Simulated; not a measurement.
# Sr2CuO2Cl2, a composed functional: a self-consistent calculation at fixed positions

Program: an electronic-structure code (development build), plane waves with its own PAW datasets. The cell is a known structure type with other elements put in, at an estimated volume. It was generated, and needn't be a real material.

## Input

Lengths are in Å, energies in eV and positions fractional. Keys for the starting density, mixing and convergence are left out.

```yaml
crystal:
  lattice:
    - [0.0, 3.89309102, 0.0]
    - [3.89309102, 0.0, 0.0]
    - [1.94654551, 1.94654551, -8.35780705]
  atoms:
    - { symbol: Sr, position: [0.395, 0.395, 0.21] }
    - { symbol: Sr, position: [0.605, 0.605, 0.79] }
    - { symbol: Cu, position: [0.0, 0.0, 0.0] }
    - { symbol: O, position: [0.5, 0.0, 0.0] }
    - { symbol: O, position: [0.0, 0.5, 0.0] }
    - { symbol: Cl, position: [0.147, 0.147, 0.706] }
    - { symbol: Cl, position: [0.853, 0.853, 0.294] }
kpoints:
  mp_grid: { grid: [5, 5, 2], shift: [0.5, 0.5, 0.5] }
magnetization:
  spin_polarized: false
scf:
  occupations: { method: fermi_dirac, width: 0.0163 }
  lower_state_search: "off"
hamiltonian:
  pseudopotentials: { kind: paw }
  xc: { exchange: r2scan, correlation: pbe }
basis:
  ecutwfc: 500
```

## Result

- Free energy: -17054.9002 eV per cell, -2436.4143 eV per atom (its zero depends on the PAW datasets)
- Energy extrapolated to zero smearing: -17054.8992 eV per cell
- Valence electrons: 65
- k-points at the start of the run: 15
- Spin: not polarised

Electrons near each atom are the smooth valence density's integral over a sphere (radii in Å: Sr 1.40, Cu 1.40, O 0.95, Cl 1.28). The spheres may overlap, only waves up to 11 Å⁻¹ are summed, and the values aren't ionic charges.

| Atom | Electrons |
|---|---|
| Sr 1 | 8.12 |
| Sr 2 | 8.12 |
| Cu 3 | 19.33 |
| O 4 | 5.74 |
| O 5 | 5.74 |
| Cl 6 | 6.39 |
| Cl 7 | 6.39 |

Long-wave Fourier components of the smooth valence density, as its integral over the cell times exp(-iG·r), in electrons:

| h k l | d, Å | Re | Im |
|---|---|---|---|
| 0 0 1 | 8.358 | 30.9 | 0.00 |
| 0 0 2 | 4.179 | 7.37 | 0.00 |
| 0 1 0 | 3.792 | 12.1 | 0.00 |
| 0 1 1 | 3.792 | 12.1 | 0.00 |
| 1 0 0 | 3.792 | 12.1 | 0.00 |
| 1 0 1 | 3.792 | 12.1 | 0.00 |
| 0 1 2 | 3.191 | 11.5 | 0.00 |
| 0 1 -1 | 3.191 | 11.5 | 0.00 |
| 1 0 2 | 3.191 | 11.5 | 0.00 |
| 1 0 -1 | 3.191 | 11.5 | 0.00 |
| 0 0 3 | 2.786 | 21.5 | 0.00 |
| 1 1 1 | 2.753 | 19.9 | 0.00 |
| 1 -1 0 | 2.753 | 19.9 | 0.00 |
| 1 1 0 | 2.615 | 5.69 | 0.00 |

This state isn't known to be the ground state.
